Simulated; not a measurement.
# LuB2Co3, PBE with spin-orbit coupling: a self-consistent calculation at fixed positions

Program: an electronic-structure code (development build), plane waves with its own PAW datasets. The cell is strained, with displaced atoms. It was generated, and needn't be a real material.

## Input

Lengths are in Å, energies in eV and positions fractional. Keys for the starting density, mixing and convergence are left out.

```yaml
crystal:
  lattice:
    - [4.8322, -0.050925, -0.189448]
    - [-2.460203, 4.060504, -0.124668]
    - [-0.115946, -0.155043, 2.959348]
  atoms:
    - { symbol: Lu, position: [0.992545, 0.997007, 0.993256] }
    - { symbol: B, position: [0.315902, 0.645094, 0.005551] }
    - { symbol: B, position: [0.67041, 0.346296, 0.984338] }
    - { symbol: Co, position: [0.496518, 0.994405, 0.50407] }
    - { symbol: Co, position: [0.503559, 0.489098, 0.509156] }
    - { symbol: Co, position: [0.006286, 0.494696, 0.489489] }
kpoints:
  mp_grid: { grid: [5, 5, 6], shift: [0.0, 0.0, 0.5] }
magnetization:
  noncollinear: true
  spin_orbit: true
scf:
  occupations: { method: fermi_dirac, width: 0.0129 }
hamiltonian:
  pseudopotentials: { kind: paw_fr }
  xc: pbe
basis:
  ecutwfc: 420
```

## Result

- Free energy: -30442.3973 eV per cell, -5073.7329 eV per atom (its zero depends on the PAW datasets)
- Energy extrapolated to zero smearing: -30442.3960 eV per cell
- Valence electrons: 82
- k-points at the start of the run: 75
- Spin: spinor wavefunctions, with every site's spin moment under 0.01 μB

Electrons near each atom are the smooth valence density's integral over a sphere (radii in Å: Lu 1.40, B 1.15, Co 1.39). The spheres may overlap, only waves up to 11 Å⁻¹ are summed, and the values aren't ionic charges.

| Atom | Electrons |
|---|---|
| Lu 1 | 23.35 |
| B 2 | 3.41 |
| B 3 | 3.46 |
| Co 4 | 17.80 |
| Co 5 | 17.88 |
| Co 6 | 17.94 |

Long-wave Fourier components of the smooth valence density, as its integral over the cell times exp(-iG·r), in electrons:

| h k l | d, Å | Re | Im |
|---|---|---|---|
| 1 -1 0 | 4.185 | 3.87 | 0.47 |
| 1 0 0 | 4.083 | 3.93 | 0.30 |
| 0 1 0 | 4.017 | 3.35 | -0.64 |
| 0 0 1 | 2.939 | -17.8 | 1.04 |
| 1 0 -1 | 2.538 | 26.2 | 2.24 |
| 0 1 -1 | 2.504 | 25.2 | 0.02 |
| 1 -1 -1 | 2.421 | 24.9 | -1.24 |
| 2 -1 0 | 2.410 | 5.57 | 3.85 |
| 1 -1 1 | 2.390 | 25.1 | 2.13 |
| 1 -2 0 | 2.369 | 5.41 | 1.25 |
| 1 1 0 | 2.314 | 5.09 | 1.01 |
| 0 1 1 | 2.259 | 23.7 | 1.86 |
| 1 0 1 | 2.258 | 23.7 | 0.01 |
| 2 -2 0 | 2.092 | 41.8 | -2.82 |

This state isn't known to be the ground state.
